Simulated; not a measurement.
# BaSi2O5Ti, LDA +U: a self-consistent calculation at fixed positions

Program: an electronic-structure code (development build), plane waves with its own PAW datasets. The cell is a known structure type with other elements put in, at an estimated volume. It was generated, and needn't be a real material.

## Input

Lengths are in Å, energies in eV and positions fractional. Keys for the starting density, mixing and convergence are left out.

```yaml
crystal:
  lattice:
    - [3.464255, 4.895897, 0.0]
    - [3.464255, -4.895897, 0.0]
    - [0.453777, 0.0, -4.218239]
  atoms:
    - { symbol: Ba, position: [0.0, 0.0, 0.0] }
    - { symbol: Si, position: [0.4879, 0.8705, 0.6] }
    - { symbol: Si, position: [0.1295, 0.5121, 0.4] }
    - { symbol: O, position: [0.238, 0.762, 0.5] }
    - { symbol: O, position: [0.5411, 0.0853, 0.757] }
    - { symbol: O, position: [0.9147, 0.4589, 0.243] }
    - { symbol: O, position: [0.6666, 0.7608, 0.535] }
    - { symbol: O, position: [0.2392, 0.3334, 0.465] }
    - { symbol: Ti, position: [0.5898, 0.4102, 0.5], spin: 1.0 }
kpoints:
  mp_grid: { grid: [3, 3, 4], shift: [0.0, 0.0, 0.5] }
magnetization:
  spin_polarized: true
scf:
  occupations: { method: fermi_dirac }
hamiltonian:
  pseudopotentials: { kind: paw }
  xc: lda
  hubbard:
    projectors: all-electron-ortho-atomic
    sites:
      - { species: Ti, l: d, u_eff: 5.21 }
      - { species: O, l: p, u_eff: 0.0 }
    v: [{ species: [Ti, O], l: [d, p], v: 1.14, r_cut: 2.417 }]
basis:
  ecutwfc: 420
```

## Result

- Free energy: -12223.9877 eV per cell, -1358.2209 eV per atom (its zero depends on the PAW datasets)
- Energy extrapolated to zero smearing: -12223.9362 eV per cell
- Valence electrons: 60
- k-points at the start of the run: 12
- Spin: collinear
- Total spin moment of the cell: about 1.9 μB

Electrons near each atom are the smooth valence density's integral over a sphere (radii in Å: Ba 1.40, Si 1.40, O 0.95, Ti 1.40). The spheres may overlap, only waves up to 11 Å⁻¹ are summed, and the values aren't ionic charges. The spin moments are the program's own, from other spheres that don't overlap.

| Atom | Electrons | Spin moment, μB |
|---|---|---|
| Ba 1 | 7.31 | 0.00 |
| Si 2 | 8.65 | 0.00 |
| Si 3 | 8.65 | 0.00 |
| O 4 | 6.09 | 0.00 |
| O 5 | 5.93 | -0.01 |
| O 6 | 5.93 | -0.01 |
| O 7 | 5.95 | 0.00 |
| O 8 | 5.95 | 0.00 |
| Ti 9 | 11.17 | 1.24 |

Long-wave Fourier components of the smooth valence density, as its integral over the cell times exp(-iG·r), in electrons:

| h k l | d, Å | Re | Im |
|---|---|---|---|
| 0 1 0 | 5.634 | -5.06 | -1.28 |
| 1 0 0 | 5.634 | -5.06 | 1.28 |
| 1 -1 0 | 4.896 | 0.10 | -3.18 |
| 0 0 1 | 4.218 | -21.5 | 0.00 |
| 0 1 1 | 3.528 | 12.0 | 8.94 |
| 1 0 1 | 3.528 | 12.0 | -8.94 |
| 1 1 0 | 3.444 | -0.19 | 0.00 |
| 0 1 -1 | 3.243 | 13.5 | -12.4 |
| 1 0 -1 | 3.243 | 13.5 | 12.4 |
| 1 -1 1 | 3.196 | -1.59 | 1.19 |
| 1 -1 -1 | 3.196 | -1.59 | 1.19 |
| 1 -2 0 | 2.950 | 4.04 | 7.08 |
| 2 -1 0 | 2.950 | 4.04 | 7.08 |
| 1 1 1 | 2.820 | -4.67 | 0.00 |

This state isn't known to be the ground state.
